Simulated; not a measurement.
# Be3Rh3As3, r2SCAN: a self-consistent calculation at fixed positions

Program: an electronic-structure code (development build), plane waves with its own PAW datasets. The cell is a known structure type with other elements put in, at an estimated volume. It was generated, and needn't be a real material.

## Input

Lengths are in Å, energies in eV and positions fractional. Keys for the starting density, mixing and convergence are left out.

```yaml
crystal:
  lattice:
    - [6.31615538, 0.0, 0.0]
    - [-3.15807819, 5.46995262, 0.0]
    - [0.0, 0.0, 3.50342853]
  atoms:
    - { symbol: Be, position: [0.594, 0.0, 0.5] }
    - { symbol: Be, position: [0.406, 0.406, 0.5] }
    - { symbol: Be, position: [0.0, 0.594, 0.5] }
    - { symbol: Rh, position: [0.257, 0.0, 0.0] }
    - { symbol: Rh, position: [0.743, 0.743, 0.0] }
    - { symbol: Rh, position: [0.0, 0.257, 0.0] }
    - { symbol: As, position: [0.0, 0.0, 0.5] }
    - { symbol: As, position: [0.3333, 0.6667, 0.0] }
    - { symbol: As, position: [0.6667, 0.3333, 0.0] }
kpoints:
  mp_grid: { grid: [4, 4, 5], shift: [0.0, 0.0, 0.5] }
magnetization:
  spin_polarized: false
scf:
  occupations: { method: methfessel_paxton, width: 0.0177 }
  lower_state_search: "off"
hamiltonian:
  pseudopotentials: { kind: paw }
  xc: r2scan
basis:
  ecutwfc: 500
```

## Result

- Free energy: -34119.3424 eV per cell, -3791.0380 eV per atom (its zero depends on the PAW datasets)
- Energy extrapolated to zero smearing: -34119.3422 eV per cell
- Valence electrons: 102
- k-points at the start of the run: 21
- Spin: not polarised

Electrons near each atom are the smooth valence density's integral over a sphere (radii in Å: Be 1.31, Rh 1.40, As 1.40). The spheres may overlap, only waves up to 11 Å⁻¹ are summed, and the values aren't ionic charges.

| Atom | Electrons |
|---|---|
| Be 1 | 1.56 |
| Be 2 | 1.56 |
| Be 3 | 1.56 |
| Rh 4 | 16.70 |
| Rh 5 | 16.70 |
| Rh 6 | 16.70 |
| As 7 | 14.90 |
| As 8 | 14.57 |
| As 9 | 14.57 |

Long-wave Fourier components of the smooth valence density, as its integral over the cell times exp(-iG·r), in electrons:

| h k l | d, Å | Re | Im |
|---|---|---|---|
| 0 1 0 | 5.470 | 12.4 | 0.00 |
| 1 0 0 | 5.470 | 12.4 | 0.00 |
| 1 -1 0 | 5.470 | 12.4 | 0.00 |
| 0 0 1 | 3.503 | 45.1 | 0.00 |
| 1 1 0 | 3.158 | 18.3 | -22.3 |
| 1 -2 0 | 3.158 | 18.3 | -22.3 |
| 2 -1 0 | 3.158 | 18.3 | 22.3 |
| 0 1 1 | 2.950 | -9.91 | 0.00 |
| 0 1 -1 | 2.950 | -9.91 | 0.00 |
| 1 0 1 | 2.950 | -9.91 | 0.00 |
| 1 0 -1 | 2.950 | -9.91 | 0.00 |
| 1 -1 1 | 2.950 | -9.93 | 0.00 |
| 1 -1 -1 | 2.950 | -9.93 | 0.00 |
| 0 2 0 | 2.735 | -9.38 | 0.00 |

This state isn't known to be the ground state.
